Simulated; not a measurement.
# Tb2Rh2, PBE +U: a self-consistent calculation at fixed positions

Program: an electronic-structure code (development build), plane waves with its own PAW datasets. The cell matches entry 2310184 of the Crystallography Open Database, at 1.015 times its volume per atom.

## Input

Lengths are in Å, energies in eV and positions fractional. Keys for the starting density, mixing and convergence are left out.

```yaml
crystal:
  lattice:
    - [6.8678898, 0.0, 0.0]
    - [0.0, 3.4339449, 0.0]
    - [0.0, 0.0, 3.4339449]
  atoms:
    - { symbol: Tb, position: [0.25, 0.5, 0.5], spin: 6.0 }
    - { symbol: Tb, position: [0.75, 0.5, 0.5], spin: -6.0 }
    - { symbol: Rh, position: [0.0, 0.0, 0.0], spin: 1.0 }
    - { symbol: Rh, position: [0.5, 0.0, 0.0], spin: -1.0 }
kpoints:
  mp_grid: { grid: [3, 5, 5], shift: [0.0, 0.0, 0.0] }
magnetization:
  spin_polarized: true
scf:
  occupations: { method: tetrahedron }
hamiltonian:
  pseudopotentials: { kind: paw }
  xc: pbe
  hubbard:
    projectors: all-electron-ortho-atomic
    sites:
      - { species: Rh, l: d, u_eff: 3.54 }
      - { species: Tb, l: f, u_eff: 5.62 }
basis:
  ecutwfc: 420
```

## Result

- Free energy: -32691.2891 eV per cell, -8172.8223 eV per atom (its zero depends on the PAW datasets)
- Valence electrons: 72
- k-points at the start of the run: 38 (the crystal's symmetry wasn't imposed)
- Spin: collinear
- Total spin moment of the cell: about 0.0 μB

Electrons near each atom are the smooth valence density's integral over a sphere (radii in Å: Tb 1.40, Rh 1.40). The spheres may overlap, only waves up to 11 Å⁻¹ are summed, and the values aren't ionic charges. The spin moments are the program's own, from other spheres that don't overlap.

| Atom | Electrons | Spin moment, μB |
|---|---|---|
| Tb 1 | 16.77 | 6.06 |
| Tb 2 | 16.77 | -6.06 |
| Rh 3 | 16.34 | 0.00 |
| Rh 4 | 16.34 | 0.00 |

Long-wave Fourier components of the smooth valence density, as its integral over the cell times exp(-iG·r), in electrons:

| h k l | d, Å | Re | Im |
|---|---|---|---|
| 0 0 1 | 3.434 | -1.28 | 0.00 |
| 0 1 0 | 3.434 | -1.28 | 0.00 |
| 2 0 0 | 3.434 | -1.29 | 0.00 |
| 0 1 1 | 2.428 | 36.4 | 0.00 |
| 0 1 -1 | 2.428 | 36.4 | 0.00 |
| 2 0 1 | 2.428 | 36.4 | 0.00 |
| 2 0 -1 | 2.428 | 36.4 | 0.00 |
| 2 1 0 | 2.428 | 36.4 | 0.00 |
| 2 -1 0 | 2.428 | 36.4 | 0.00 |
| 2 1 1 | 1.983 | -1.94 | 0.00 |
| 2 1 -1 | 1.983 | -1.94 | 0.00 |
| 2 -1 1 | 1.983 | -1.99 | 0.00 |
| 2 -1 -1 | 1.983 | -1.94 | 0.00 |
| 0 0 2 | 1.717 | 22.2 | 0.00 |

This state isn't known to be the ground state. An open f shell has many self-consistent states, and a run often ends in a higher one.
